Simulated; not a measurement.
# AsBO4, r2SCAN: a self-consistent calculation at fixed positions

Program: an electronic-structure code (development build), plane waves with its own PAW datasets. The cell is a known structure type with other elements put in, at an estimated volume, with no exact symmetry. It was generated, and needn't be a real material.

## Input

Lengths are in Å, energies in eV and positions fractional. Keys for the starting density, mixing and convergence are left out.

```yaml
crystal:
  lattice:
    - [0.04999456, 4.51308951, -0.07000687]
    - [4.39050607, 0.04999456, 0.00127944]
    - [2.21927414, 2.33490316, -3.35399802]
  atoms:
    - { symbol: As, position: [0.032699, 0.979192, 0.996688] }
    - { symbol: B, position: [0.756305, 0.263812, 0.529363] }
    - { symbol: O, position: [0.380405, 0.312659, 0.725113] }
    - { symbol: O, position: [0.686873, 0.06923, 0.325548] }
    - { symbol: O, position: [0.909842, 0.004359, 0.680459] }
    - { symbol: O, position: [0.022258, 0.592442, 0.288421] }
kpoints:
  mp_grid: { grid: [5, 5, 5], shift: [0.5, 0.5, 0.5] }
magnetization:
  spin_polarized: false
scf:
  occupations: { method: fermi_dirac }
  lower_state_search: "off"
hamiltonian:
  pseudopotentials: { kind: paw }
  xc: r2scan
basis:
  ecutwfc: 500
```

## Result

- Free energy: -7294.0080 eV per cell, -1215.6680 eV per atom (its zero depends on the PAW datasets)
- Energy extrapolated to zero smearing: -7294.0080 eV per cell
- Valence electrons: 42
- k-points at the start of the run: 63
- Spin: not polarised

Electrons near each atom are the smooth valence density's integral over a sphere (radii in Å: As 1.40, B 1.15, O 0.95). The spheres may overlap, only waves up to 11 Å⁻¹ are summed, and the values aren't ionic charges.

| Atom | Electrons |
|---|---|
| As 1 | 17.36 |
| B 2 | 4.92 |
| O 3 | 6.05 |
| O 4 | 5.83 |
| O 5 | 5.93 |
| O 6 | 6.17 |

Long-wave Fourier components of the smooth valence density, as its integral over the cell times exp(-iG·r), in electrons:

| h k l | d, Å | Re | Im |
|---|---|---|---|
| 1 0 1 | 3.787 | 13.3 | -8.88 |
| 1 0 0 | 3.677 | 14.2 | 2.45 |
| 0 1 0 | 3.663 | 14.1 | -4.15 |
| 0 1 1 | 3.659 | 13.6 | 6.67 |
| 0 0 1 | 3.318 | 2.99 | 0.54 |
| 1 1 1 | 3.182 | 8.95 | 0.51 |
| 1 -1 0 | 3.111 | 8.74 | -1.46 |
| 1 1 2 | 2.322 | 8.78 | -12.6 |
| 1 -1 1 | 2.296 | 8.83 | 7.68 |
| 1 1 0 | 2.272 | 7.81 | 10.5 |
| 2 0 1 | 2.255 | -1.94 | -3.32 |
| 1 -1 -1 | 2.244 | 8.04 | -15.3 |
| 0 2 1 | 2.195 | -1.91 | 0.98 |
| 1 0 2 | 2.011 | 4.27 | -1.98 |

This state isn't known to be the ground state.
